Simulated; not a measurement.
# Ba3Zn2As4P, r2SCAN: a self-consistent calculation at fixed positions

Program: an electronic-structure code (development build), plane waves with its own PAW datasets. The cell is a crystal's, with a point defect. It was generated, and needn't be a real material.

## Input

Lengths are in Å, energies in eV and positions fractional. Keys for the starting density, mixing and convergence are left out.

```yaml
crystal:
  lattice:
    - [0.003389, 4.761701, 0.034378]
    - [8.706969, -2.374477, -0.004319]
    - [2.914222, -0.048646, -6.655016]
  atoms:
    - { symbol: Ba, position: [0.133652, 0.290286, 0.408769] }
    - { symbol: Ba, position: [0.860365, 0.713447, 0.573649] }
    - { symbol: Ba, position: [0.981133, 0.993526, 0.013539] }
    - { symbol: Zn, position: [0.343531, 0.655202, 0.971401] }
    - { symbol: Zn, position: [0.680576, 0.342847, 0.039209] }
    - { symbol: As, position: [0.203899, 0.40722, 0.831938] }
    - { symbol: As, position: [0.784276, 0.571113, 0.177348] }
    - { symbol: As, position: [0.484049, 0.976293, 0.679129] }
    - { symbol: As, position: [0.523698, 0.022819, 0.322616] }
    - { symbol: P, position: [0.34332, 0.59018, 0.458766] }
kpoints:
  mp_grid: { grid: [4, 3, 3], shift: [0.5, 0.0, 0.5] }
magnetization:
  spin_polarized: false
scf:
  occupations: { method: cold, width: 0.1841 }
  lower_state_search: "off"
hamiltonian:
  pseudopotentials: { kind: paw }
  xc: r2scan
total_charge: 1
basis:
  ecutwfc: 500
```

## Result

- Free energy: -44777.1194 eV per cell, -4477.7119 eV per atom (its zero depends on the PAW datasets)
- Energy extrapolated to zero smearing: -44777.1203 eV per cell
- Valence electrons: 118
- k-points at the start of the run: 18
- Spin: not polarised

Electrons near each atom are the smooth valence density's integral over a sphere (radii in Å: Ba 1.40, Zn 1.40, As 1.40, P 1.39). The spheres may overlap, only waves up to 11 Å⁻¹ are summed, and the values aren't ionic charges.

| Atom | Electrons |
|---|---|
| Ba 1 | 7.38 |
| Ba 2 | 7.42 |
| Ba 3 | 7.32 |
| Zn 4 | 10.99 |
| Zn 5 | 11.06 |
| As 6 | 13.96 |
| As 7 | 13.95 |
| As 8 | 13.98 |
| As 9 | 14.01 |
| P 10 | 4.39 |

Long-wave Fourier components of the smooth valence density, as its integral over the cell times exp(-iG·r), in electrons:

| h k l | d, Å | Re | Im |
|---|---|---|---|
| 0 1 0 | 7.982 | -8.49 | 1.11 |
| 0 0 1 | 6.659 | 12.5 | -3.47 |
| 0 1 1 | 6.565 | -23.0 | -1.24 |
| 1 0 0 | 4.572 | -16.4 | -0.26 |
| 1 -1 0 | 4.554 | -14.6 | 5.13 |
| 0 1 -1 | 4.332 | -19.5 | -4.54 |
| 0 2 1 | 4.255 | -17.8 | 1.32 |
| 1 -1 -1 | 4.006 | 23.8 | -1.78 |
| 0 2 0 | 3.991 | 24.4 | -0.32 |
| 1 0 1 | 3.959 | 26.4 | 2.57 |
| 0 1 2 | 3.632 | 1.61 | 1.49 |
| 1 0 -1 | 3.604 | -17.0 | 1.99 |
| 1 1 0 | 3.561 | -19.9 | -0.78 |
| 1 -2 -1 | 3.557 | 18.1 | 3.01 |

This state isn't known to be the ground state.
